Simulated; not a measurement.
# Cd3Nb, PBE: a self-consistent calculation at fixed positions

Program: an electronic-structure code (development build), plane waves with its own PAW datasets. The cell is a known structure type with other elements put in, at an estimated volume. It was generated, and needn't be a real material.

## Input

Lengths are in Å, energies in eV and positions fractional. Keys for the starting density, mixing and convergence are left out.

```yaml
crystal:
  lattice:
    - [4.431682, 0.0, 0.0]
    - [0.0, 4.431682, 0.0]
    - [0.0, 0.0, 4.323176]
  atoms:
    - { symbol: Cd, position: [0.0, 0.5, 0.5] }
    - { symbol: Cd, position: [0.5, 0.0, 0.5] }
    - { symbol: Cd, position: [0.5, 0.5, 0.0] }
    - { symbol: Nb, position: [0.0, 0.0, 0.0] }
kpoints:
  mp_grid: { grid: [4, 4, 4], shift: [0.0, 0.0, 0.5] }
magnetization:
  spin_polarized: false
scf:
  occupations: { method: fermi_dirac }
  lower_state_search: "off"
hamiltonian:
  pseudopotentials: { kind: paw }
  xc: pbe
basis:
  ecutwfc: 420
```

## Result

- Free energy: -29315.0453 eV per cell, -7328.7613 eV per atom (its zero depends on the PAW datasets)
- Energy extrapolated to zero smearing: -29315.0103 eV per cell
- Valence electrons: 73
- k-points at the start of the run: 12
- Spin: not polarised

Electrons near each atom are the smooth valence density's integral over a sphere (radii in Å: Cd 1.40, Nb 1.40). The spheres may overlap, only waves up to 11 Å⁻¹ are summed, and the values aren't ionic charges.

| Atom | Electrons |
|---|---|
| Cd 1 | 18.80 |
| Cd 2 | 18.80 |
| Cd 3 | 18.79 |
| Nb 4 | 11.03 |

Long-wave Fourier components of the smooth valence density, as its integral over the cell times exp(-iG·r), in electrons:

| h k l | d, Å | Re | Im |
|---|---|---|---|
| 0 1 0 | 4.432 | -6.99 | 0.00 |
| 1 0 0 | 4.432 | -6.99 | 0.00 |
| 0 0 1 | 4.323 | -7.00 | 0.00 |
| 1 1 0 | 3.134 | -6.87 | 0.00 |
| 1 -1 0 | 3.134 | -6.87 | 0.00 |
| 0 1 1 | 3.095 | -6.87 | 0.00 |
| 0 1 -1 | 3.095 | -6.87 | 0.00 |
| 1 0 1 | 3.095 | -6.87 | 0.00 |
| 1 0 -1 | 3.095 | -6.87 | 0.00 |
| 1 1 1 | 2.537 | 40.8 | 0.00 |
| 1 1 -1 | 2.537 | 40.8 | 0.00 |
| 1 -1 1 | 2.537 | 40.8 | 0.00 |
| 1 -1 -1 | 2.537 | 40.8 | 0.00 |
| 0 2 0 | 2.216 | 35.5 | 0.00 |

This state isn't known to be the ground state.
